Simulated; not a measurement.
# BaTiO3, a composed functional: a self-consistent calculation at fixed positions

Program: an electronic-structure code (development build), plane waves with its own PAW datasets. The cell matches entry 9016152 of the Crystallography Open Database, at 1.032 times its volume per atom.

## Input

Lengths are in Å, energies in eV and positions fractional. Keys for the starting density, mixing and convergence are left out.

```yaml
crystal:
  lattice:
    - [4.04592019, 0.0, 0.0]
    - [0.01150867, 4.04589998, 0.0]
    - [0.01150867, 0.01147836, 4.04588988]
  atoms:
    - { symbol: Ba, position: [0.0, 0.0, 0.0] }
    - { symbol: Ti, position: [0.4845, 0.4845, 0.4845] }
    - { symbol: O, position: [0.5086, 0.5086, 0.0175] }
    - { symbol: O, position: [0.0175, 0.5086, 0.5086] }
    - { symbol: O, position: [0.5086, 0.0175, 0.5086] }
kpoints:
  mp_grid: { grid: [2, 2, 2], shift: [0, 0, 0] }
magnetization:
  spin_polarized: false
scf:
  occupations: { method: fermi_dirac }
hamiltonian:
  pseudopotentials: { kind: paw }
  xc:
    exchange: pbe
    correlation: pbe
    exx: { coeff: 0.49, omega: 0.178 }
basis:
  ecutwfc: 420
```

## Result

The hybrid ran on the mesh above. Its free energy and density were then corrected to a 5×5×5 mesh, by adding the change that a PBE run showed between the two meshes.

- Free energy: -10167.7345 eV per cell, -2033.5469 eV per atom (its zero depends on the PAW datasets)
- Valence electrons: 40
- k-points at the start of the run: 4
- Spin: not polarised

Electrons near each atom are the smooth valence density's integral over a sphere (radii in Å: Ba 1.40, Ti 1.40, O 0.95). The spheres may overlap, only waves up to 11 Å⁻¹ are summed, and the values aren't ionic charges.

| Atom | Electrons |
|---|---|
| Ba 1 | 7.39 |
| Ti 2 | 11.57 |
| O 3 | 5.78 |
| O 4 | 5.78 |
| O 5 | 5.78 |

Long-wave Fourier components of the smooth valence density, as its integral over the cell times exp(-iG·r), in electrons:

| h k l | d, Å | Re | Im |
|---|---|---|---|
| 0 0 1 | 4.046 | -8.43 | -0.87 |
| 0 1 0 | 4.046 | -8.43 | -0.87 |
| 1 0 0 | 4.046 | -8.43 | -0.87 |
| 0 1 1 | 2.865 | 5.40 | 2.34 |
| 1 0 1 | 2.865 | 5.40 | 2.34 |
| 1 1 0 | 2.865 | 5.40 | 2.34 |
| 1 0 -1 | 2.857 | 5.41 | 0.00 |
| 0 1 -1 | 2.857 | 5.41 | 0.00 |
| 1 -1 0 | 2.857 | 5.41 | 0.00 |
| 1 1 1 | 2.342 | 7.38 | -4.11 |
| 1 -1 -1 | 2.334 | 7.36 | 1.38 |
| 1 1 -1 | 2.334 | 7.36 | -1.38 |
| 1 -1 1 | 2.334 | 7.36 | -1.38 |
| 0 0 2 | 2.023 | 14.8 | -0.46 |

This state isn't known to be the ground state.
